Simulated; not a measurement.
# Co2Pd4O6, PBE +U: a self-consistent calculation at fixed positions

Program: an electronic-structure code (development build), plane waves with its own PAW datasets. The cell is a known structure type with other elements put in, then strained and with its atoms displaced. It was generated, and needn't be a real material.

## Input

Lengths are in Å, energies in eV and positions fractional. Keys for the starting density, mixing and convergence are left out.

```yaml
crystal:
  lattice:
    - [9.584748, -0.02312, -0.07176]
    - [-0.009781, 4.063374, -0.029287]
    - [-0.024392, -0.023532, 3.211707]
  atoms:
    - { symbol: Co, position: [0.244033, 0.239293, 0.333604], spin: 3.0 }
    - { symbol: Co, position: [0.748504, 0.759695, 0.654499], spin: 3.0 }
    - { symbol: Pd, position: [0.081783, 0.745661, 0.81658], spin: 1.0 }
    - { symbol: Pd, position: [0.41595, 0.747416, 0.796173], spin: 1.0 }
    - { symbol: Pd, position: [0.579366, 0.249133, 0.21089], spin: 1.0 }
    - { symbol: Pd, position: [0.918065, 0.256534, 0.20337], spin: 1.0 }
    - { symbol: O, position: [0.249535, 0.765568, 0.441142], spin: 0.0 }
    - { symbol: O, position: [0.746626, 0.250233, 0.572794], spin: 0.0 }
    - { symbol: O, position: [0.090837, 0.246598, 0.855897], spin: 0.0 }
    - { symbol: O, position: [0.408442, 0.249739, 0.865742], spin: 0.0 }
    - { symbol: O, position: [0.589816, 0.747716, 0.125369], spin: 0.0 }
    - { symbol: O, position: [0.907623, 0.757292, 0.146202], spin: 0.0 }
kpoints:
  mp_grid: { grid: [2, 5, 6], shift: [0.0, 0.5, 0.0] }
magnetization:
  spin_polarized: true
scf:
  occupations: { method: fermi_dirac }
hamiltonian:
  pseudopotentials: { kind: paw }
  xc: pbe
  hubbard:
    projectors: atomic
    sites: [{ species: Co, l: d, u: 2.4, j: 0.72 }]
basis:
  ecutwfc: 420
```

## Result

- Free energy: -41534.2339 eV per cell, -3461.1862 eV per atom (its zero depends on the PAW datasets)
- Energy extrapolated to zero smearing: -41534.1728 eV per cell
- Valence electrons: 142
- k-points at the start of the run: 32
- Spin: collinear
- Total spin moment of the cell: about 5.9 μB

Electrons near each atom are the smooth valence density's integral over a sphere (radii in Å: Co 1.39, Pd 1.40, O 0.95). The spheres may overlap, only waves up to 11 Å⁻¹ are summed, and the values aren't ionic charges. The spin moments are the program's own, from other spheres that don't overlap.

| Atom | Electrons | Spin moment, μB |
|---|---|---|
| Co 1 | 16.43 | 2.41 |
| Co 2 | 16.39 | 2.45 |
| Pd 3 | 17.70 | 0.03 |
| Pd 4 | 17.81 | 0.03 |
| Pd 5 | 17.77 | 0.03 |
| Pd 6 | 17.66 | 0.02 |
| O 7 | 5.72 | 0.08 |
| O 8 | 5.70 | 0.09 |
| O 9 | 5.72 | 0.08 |
| O 10 | 5.71 | 0.07 |
| O 11 | 5.72 | 0.07 |
| O 12 | 5.71 | 0.07 |

Long-wave Fourier components of the smooth valence density, as its integral over the cell times exp(-iG·r), in electrons:

| h k l | d, Å | Re | Im |
|---|---|---|---|
| 1 0 0 | 9.584 | 0.31 | -0.42 |
| 2 0 0 | 4.792 | -0.47 | -1.07 |
| 0 1 0 | 4.063 | 1.47 | -0.02 |
| 1 -1 0 | 3.748 | 1.46 | -0.13 |
| 1 1 0 | 3.734 | -2.10 | -0.87 |
| 0 0 1 | 3.211 | 4.63 | -0.68 |
| 3 0 0 | 3.195 | -1.06 | -0.10 |
| 2 -1 0 | 3.107 | -1.57 | 0.31 |
| 2 1 0 | 3.091 | -3.33 | -0.86 |
| 1 0 -1 | 3.059 | -3.26 | -0.72 |
| 1 0 1 | 3.031 | 5.24 | -2.40 |
| 2 0 -1 | 2.687 | 31.1 | 0.63 |
| 2 0 1 | 2.649 | 29.8 | -0.60 |
| 0 1 -1 | 2.537 | 40.8 | 1.20 |

This state isn't known to be the ground state.
